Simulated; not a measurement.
# Ge4Cl4O2, PBEsol: a self-consistent calculation at fixed positions

Program: an electronic-structure code (development build), plane waves with its own PAW datasets. The cell is a known structure type with other elements put in, then strained and with its atoms displaced. It was generated, and needn't be a real material.

## Input

Lengths are in Å, energies in eV and positions fractional. Keys for the starting density, mixing and convergence are left out.

```yaml
crystal:
  lattice:
    - [-3.91364, 5.003944, 0.133297]
    - [3.929335, 0.146944, 5.051613]
    - [4.049882, 5.109979, 0.05256]
  atoms:
    - { symbol: Ge, position: [0.482567, 0.95472, 0.526286] }
    - { symbol: Ge, position: [0.475681, 0.016456, 0.007004] }
    - { symbol: Ge, position: [0.990846, 0.50093, 0.50032] }
    - { symbol: Ge, position: [0.485768, 0.499083, 0.503252] }
    - { symbol: Cl, position: [0.30585, 0.634958, 0.903403] }
    - { symbol: Cl, position: [0.926602, 0.819323, 0.370444] }
    - { symbol: Cl, position: [0.709881, 0.375937, 0.014352] }
    - { symbol: Cl, position: [0.087403, 0.142791, 0.649199] }
    - { symbol: O, position: [0.617169, 0.247961, 0.64046] }
    - { symbol: O, position: [0.403857, 0.739184, 0.393036] }
kpoints:
  mp_grid: { grid: [4, 4, 4], shift: [0.5, 0.0, 0.5] }
magnetization:
  spin_polarized: false
scf:
  occupations: { method: fermi_dirac }
  lower_state_search: "off"
hamiltonian:
  pseudopotentials: { kind: paw }
  xc: pbesol
basis:
  ecutwfc: 420
```

## Result

- Free energy: -22377.3522 eV per cell, -2237.7352 eV per atom (its zero depends on the PAW datasets)
- Energy extrapolated to zero smearing: -22377.3322 eV per cell
- Valence electrons: 96
- k-points at the start of the run: 32
- Spin: not polarised

Electrons near each atom are the smooth valence density's integral over a sphere (radii in Å: Ge 1.40, Cl 1.28, O 0.95). The spheres may overlap, only waves up to 11 Å⁻¹ are summed, and the values aren't ionic charges.

| Atom | Electrons |
|---|---|
| Ge 1 | 13.15 |
| Ge 2 | 12.87 |
| Ge 3 | 13.09 |
| Ge 4 | 13.56 |
| Cl 5 | 6.29 |
| Cl 6 | 6.36 |
| Cl 7 | 6.21 |
| Cl 8 | 6.25 |
| O 9 | 5.69 |
| O 10 | 5.82 |

Long-wave Fourier components of the smooth valence density, as its integral over the cell times exp(-iG·r), in electrons:

| h k l | d, Å | Re | Im |
|---|---|---|---|
| 0 1 1 | 5.396 | 25.6 | -5.93 |
| 1 0 0 | 5.371 | -25.9 | -3.22 |
| 0 0 1 | 5.364 | -28.7 | 5.68 |
| 1 -1 0 | 5.188 | -25.7 | -1.58 |
| 0 1 0 | 5.089 | -2.61 | 2.92 |
| 1 0 1 | 5.053 | -0.18 | -1.65 |
| 1 -1 -1 | 3.980 | -4.02 | -3.26 |
| 1 1 1 | 3.654 | 2.61 | 4.37 |
| 1 -1 1 | 3.521 | -4.94 | -7.40 |
| 0 1 2 | 3.169 | -23.0 | -3.89 |
| 1 0 -1 | 3.168 | -2.31 | 2.75 |
| 1 -2 -1 | 3.103 | 2.56 | -8.68 |
| 2 -1 0 | 3.086 | 22.3 | -2.92 |
| 1 1 0 | 3.023 | -6.08 | -4.47 |

This state isn't known to be the ground state.
